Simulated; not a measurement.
# Mg2S2O8, r2SCAN: a self-consistent calculation at fixed positions

Program: an electronic-structure code (development build), plane waves with its own PAW datasets. The cell matches entry 2300128 of the Crystallography Open Database, at 1.034 times its volume per atom.

## Input

Lengths are in Å, energies in eV and positions fractional. Keys for the starting density, mixing and convergence are left out.

```yaml
crystal:
  lattice:
    - [2.616162, 3.981655, 0.0]
    - [2.616162, -3.981655, 0.0]
    - [0.0, 0.0, -6.567473]
  atoms:
    - { symbol: Mg, position: [0.0, 0.0, 0.0] }
    - { symbol: Mg, position: [0.0, 0.0, 0.5] }
    - { symbol: S, position: [0.35078, 0.64922, 0.75] }
    - { symbol: S, position: [0.64922, 0.35078, 0.25] }
    - { symbol: O, position: [0.24939, 0.75061, 0.93643] }
    - { symbol: O, position: [0.75061, 0.24939, 0.43643] }
    - { symbol: O, position: [0.75061, 0.24939, 0.06357] }
    - { symbol: O, position: [0.24939, 0.75061, 0.56357] }
    - { symbol: O, position: [0.69505, 0.77137, 0.75] }
    - { symbol: O, position: [0.30495, 0.22863, 0.25] }
    - { symbol: O, position: [0.77137, 0.69505, 0.25] }
    - { symbol: O, position: [0.22863, 0.30495, 0.75] }
kpoints:
  mp_grid: { grid: [4, 4, 3], shift: [0.5, 0.5, 0.0] }
magnetization:
  spin_polarized: false
scf:
  occupations: { method: fermi_dirac }
  lower_state_search: "off"
hamiltonian:
  pseudopotentials: { kind: paw }
  xc: r2scan
basis:
  ecutwfc: 500
```

## Result

- Free energy: -10217.7301 eV per cell, -851.4775 eV per atom (its zero depends on the PAW datasets)
- Energy extrapolated to zero smearing: -10217.7301 eV per cell
- Valence electrons: 80
- k-points at the start of the run: 12
- Spin: not polarised

Electrons near each atom are the smooth valence density's integral over a sphere (radii in Å: Mg 1.40, S 1.32, O 0.95). The spheres may overlap, only waves up to 11 Å⁻¹ are summed, and the values aren't ionic charges.

| Atom | Electrons |
|---|---|
| Mg 1 | 9.31 |
| Mg 2 | 9.31 |
| S 3 | 9.97 |
| S 4 | 9.97 |
| O 5 | 6.01 |
| O 6 | 6.01 |
| O 7 | 6.01 |
| O 8 | 6.01 |
| O 9 | 5.98 |
| O 10 | 5.98 |
| O 11 | 5.98 |
| O 12 | 5.98 |

Long-wave Fourier components of the smooth valence density, as its integral over the cell times exp(-iG·r), in electrons:

| h k l | d, Å | Re | Im |
|---|---|---|---|
| 0 1 0 | 4.373 | 9.78 | 0.00 |
| 1 0 0 | 4.373 | 9.78 | 0.00 |
| 1 -1 0 | 3.982 | 11.1 | 0.00 |
| 0 1 1 | 3.640 | -12.9 | 0.00 |
| 0 1 -1 | 3.640 | 12.9 | 0.00 |
| 1 0 1 | 3.640 | 12.9 | 0.00 |
| 1 0 -1 | 3.640 | -12.9 | 0.00 |
| 1 -1 1 | 3.405 | -13.8 | 0.00 |
| 1 -1 -1 | 3.405 | 13.8 | 0.00 |
| 0 0 2 | 3.284 | 3.80 | 0.00 |
| 0 1 2 | 2.626 | 17.1 | 0.00 |
| 0 1 -2 | 2.626 | 17.1 | 0.00 |
| 1 0 2 | 2.626 | 17.1 | 0.00 |
| 1 0 -2 | 2.626 | 17.1 | 0.00 |

This state isn't known to be the ground state.
